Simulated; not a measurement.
# Mn2P2, r2SCAN: a self-consistent calculation at fixed positions

Program: an electronic-structure code (development build), plane waves with its own PAW datasets. The cell is a known structure type with other elements put in, at an estimated volume. It was generated, and needn't be a real material.

## Input

Lengths are in Å, energies in eV and positions fractional. Keys for the starting density, mixing and convergence are left out.

```yaml
crystal:
  lattice:
    - [2.72344925, 2.72344925, 0.0]
    - [-2.72344925, 2.72344925, 0.0]
    - [0.0, 0.0, 5.4468985]
  atoms:
    - { symbol: Mn, position: [0.0, 0.0, 0.0], spin: 4.0 }
    - { symbol: Mn, position: [0.5, 0.5, 0.5], spin: 4.0 }
    - { symbol: P, position: [0.5, 0.0, 0.25] }
    - { symbol: P, position: [0.0, 0.5, 0.75] }
kpoints:
  mp_grid: { grid: [5, 5, 4], shift: [0.0, 0.0, 0.0] }
magnetization:
  spin_polarized: true
scf:
  occupations: { method: gaussian, width: 0.0389 }
hamiltonian:
  pseudopotentials: { kind: paw }
  xc: r2scan
basis:
  ecutwfc: 500
```

## Result

- Free energy: -9327.1827 eV per cell, -2331.7957 eV per atom (its zero depends on the PAW datasets)
- Energy extrapolated to zero smearing: -9327.1823 eV per cell
- Valence electrons: 40
- k-points at the start of the run: 18
- Spin: collinear
- Total spin moment of the cell: about 8.0 μB

Electrons near each atom are the smooth valence density's integral over a sphere (radii in Å: Mn 1.40, P 1.39). The spheres may overlap, only waves up to 11 Å⁻¹ are summed, and the values aren't ionic charges. The spin moments are the program's own, from other spheres that don't overlap.

| Atom | Electrons | Spin moment, μB |
|---|---|---|
| Mn 1 | 14.34 | 3.75 |
| Mn 2 | 14.34 | 3.75 |
| P 3 | 4.72 | -0.18 |
| P 4 | 4.72 | -0.18 |

Long-wave Fourier components of the smooth valence density, as the integral over the cell of the density times exp(-iG·r), in electrons:

| h k l | d, Å | Re | Im |
|---|---|---|---|
| 0 1 1 | 3.145 | 21.1 | -4.01 |
| 0 1 -1 | 3.145 | 21.1 | 4.01 |
| 1 0 1 | 3.145 | 21.1 | 4.01 |
| 1 0 -1 | 3.145 | 21.1 | -4.01 |
| 0 0 2 | 2.723 | 16.6 | 0.00 |
| 1 1 0 | 2.723 | 16.6 | 0.00 |
| 1 -1 0 | 2.723 | 16.6 | 0.00 |
| 0 2 0 | 1.926 | 14.9 | 0.00 |
| 1 1 2 | 1.926 | 14.9 | 0.00 |
| 1 1 -2 | 1.926 | 14.9 | 0.00 |
| 1 -1 2 | 1.926 | 14.9 | 0.00 |
| 1 -1 -2 | 1.926 | 14.9 | 0.00 |
| 2 0 0 | 1.926 | 14.9 | 0.00 |
| 0 1 3 | 1.642 | 11.9 | -0.32 |

This state isn't known to be the ground state.
